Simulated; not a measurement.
# Pd2Te4, BLYP: a self-consistent calculation at fixed positions

Program: an electronic-structure code (development build), plane waves with its own PAW datasets. The cell is a known structure type with other elements put in, at an estimated volume. It was generated, and needn't be a real material.

## Input

Lengths are in Å, energies in eV and positions fractional. Keys for the starting density, mixing and convergence are left out.

```yaml
crystal:
  lattice:
    - [6.140378, 0.0, 0.0]
    - [0.0, 6.950059, 0.0]
    - [0.0, 0.0, 3.380798]
  atoms:
    - { symbol: Pd, position: [0.0, 0.0, 0.0] }
    - { symbol: Pd, position: [0.5, 0.5, 0.5] }
    - { symbol: Te, position: [0.1766, 0.3638, 0.0] }
    - { symbol: Te, position: [0.8234, 0.6362, 0.0] }
    - { symbol: Te, position: [0.6766, 0.1362, 0.5] }
    - { symbol: Te, position: [0.3234, 0.8638, 0.5] }
kpoints:
  mp_grid: { grid: [3, 3, 5], shift: [0.5, 0.0, 0.5] }
magnetization:
  spin_polarized: false
scf:
  occupations: { method: fermi_dirac }
  lower_state_search: "off"
hamiltonian:
  pseudopotentials: { kind: paw }
  xc: blyp
basis:
  ecutwfc: 420
```

## Result

- Free energy: -41963.8149 eV per cell, -6993.9692 eV per atom (its zero depends on the PAW datasets)
- Energy extrapolated to zero smearing: -41963.7497 eV per cell
- Valence electrons: 100
- k-points at the start of the run: 12
- Spin: not polarised

Electrons near each atom are the smooth valence density's integral over a sphere (radii in Å: Pd 1.40, Te 1.40). The spheres may overlap, only waves up to 11 Å⁻¹ are summed, and the values aren't ionic charges.

| Atom | Electrons |
|---|---|
| Pd 1 | 17.36 |
| Pd 2 | 17.36 |
| Te 3 | 14.11 |
| Te 4 | 14.11 |
| Te 5 | 14.11 |
| Te 6 | 14.11 |

Long-wave Fourier components of the smooth valence density, as the integral over the cell of the density times exp(-iG·r), in electrons:

| h k l | d, Å | Re | Im |
|---|---|---|---|
| 1 1 0 | 4.602 | 15.2 | 0.00 |
| 1 -1 0 | 4.602 | 15.2 | 0.00 |
| 0 2 0 | 3.475 | 20.0 | 0.00 |
| 2 0 0 | 3.070 | 0.69 | 0.00 |
| 0 1 1 | 3.040 | -1.24 | 0.00 |
| 0 1 -1 | 3.040 | -1.24 | 0.00 |
| 1 2 0 | 3.024 | 33.5 | 0.00 |
| 1 -2 0 | 3.024 | -33.5 | 0.00 |
| 1 0 1 | 2.962 | 39.6 | 0.00 |
| 1 0 -1 | 2.962 | 39.6 | 0.00 |
| 2 1 0 | 2.808 | -21.4 | 0.00 |
| 2 -1 0 | 2.808 | 21.4 | 0.00 |
| 1 1 1 | 2.724 | -23.1 | 0.00 |
| 1 1 -1 | 2.724 | -23.1 | 0.00 |

This state isn't known to be the ground state.
